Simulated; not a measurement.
# Au4Ca4Pb2, PBE: a self-consistent calculation at fixed positions

Program: an electronic-structure code (development build), plane waves with its own PAW datasets. The cell is a crystal's, with a point defect. It was generated, and needn't be a real material.

## Input

Lengths are in Å, energies in eV and positions fractional. Keys for the starting density, mixing and convergence are left out.

```yaml
crystal:
  lattice:
    - [7.890913, -0.040326, -0.076837]
    - [-0.040326, 8.113375, -0.125372]
    - [-0.036568, -0.059666, 3.882885]
  atoms:
    - { symbol: Au, position: [0.169893, 0.673801, 0.52666] }
    - { symbol: Ca, position: [0.317519, 0.173104, 0.496497] }
    - { symbol: Ca, position: [0.826004, 0.328047, 0.504477] }
    - { symbol: Ca, position: [0.670486, 0.827669, 0.494481] }
    - { symbol: Au, position: [0.631713, 0.121263, 0.002995] }
    - { symbol: Ca, position: [0.881156, 0.622138, 0.988133] }
    - { symbol: Au, position: [0.369936, 0.886339, 0.968152] }
    - { symbol: Au, position: [0.120298, 0.381608, 0.968606] }
    - { symbol: Pb, position: [0.01197, 0.990705, 0.998588] }
    - { symbol: Pb, position: [0.506011, 0.510026, 0.971063] }
kpoints:
  mp_grid: { grid: [3, 3, 5], shift: [0.0, 0.0, 0.5] }
magnetization:
  spin_polarized: false
scf:
  occupations: { method: fermi_dirac }
  lower_state_search: "off"
hamiltonian:
  pseudopotentials: { kind: paw }
  xc: pbe
basis:
  ecutwfc: 420
```

## Result

- Free energy: -83681.2700 eV per cell, -8368.1270 eV per atom (its zero depends on the PAW datasets)
- Energy extrapolated to zero smearing: -83681.1963 eV per cell
- Valence electrons: 144
- k-points at the start of the run: 23
- Spin: not polarised

Electrons near each atom are the smooth valence density's integral over a sphere (radii in Å: Au 1.40, Ca 1.40, Pb 1.40). The spheres may overlap, only waves up to 11 Å⁻¹ are summed, and the values aren't ionic charges.

| Atom | Electrons |
|---|---|
| Au 1 | 17.72 |
| Ca 2 | 8.45 |
| Ca 3 | 8.52 |
| Ca 4 | 8.50 |
| Au 5 | 17.86 |
| Ca 6 | 8.69 |
| Au 7 | 17.83 |
| Au 8 | 17.86 |
| Pb 9 | 12.02 |
| Pb 10 | 12.02 |

Long-wave Fourier components of the smooth valence density, as its integral over the cell times exp(-iG·r), in electrons:

| h k l | d, Å | Re | Im |
|---|---|---|---|
| 0 1 0 | 8.110 | 2.67 | 2.94 |
| 1 0 0 | 7.889 | 0.04 | -14.2 |
| 1 -1 0 | 5.685 | -26.8 | 6.35 |
| 1 1 0 | 5.626 | -4.51 | 5.46 |
| 0 2 0 | 4.055 | 3.46 | 1.19 |
| 2 0 0 | 3.945 | -1.47 | -16.7 |
| 0 0 1 | 3.881 | 33.1 | 9.77 |
| 1 -2 0 | 3.622 | -12.5 | -2.04 |
| 1 2 0 | 3.591 | 6.43 | 5.86 |
| 2 -1 0 | 3.562 | 6.63 | 8.86 |
| 0 1 -1 | 3.544 | 10.9 | -6.96 |
| 2 1 0 | 3.533 | -8.67 | 6.36 |
| 1 0 -1 | 3.510 | -12.6 | 1.03 |
| 0 1 1 | 3.459 | 6.23 | -13.2 |

This state isn't known to be the ground state.
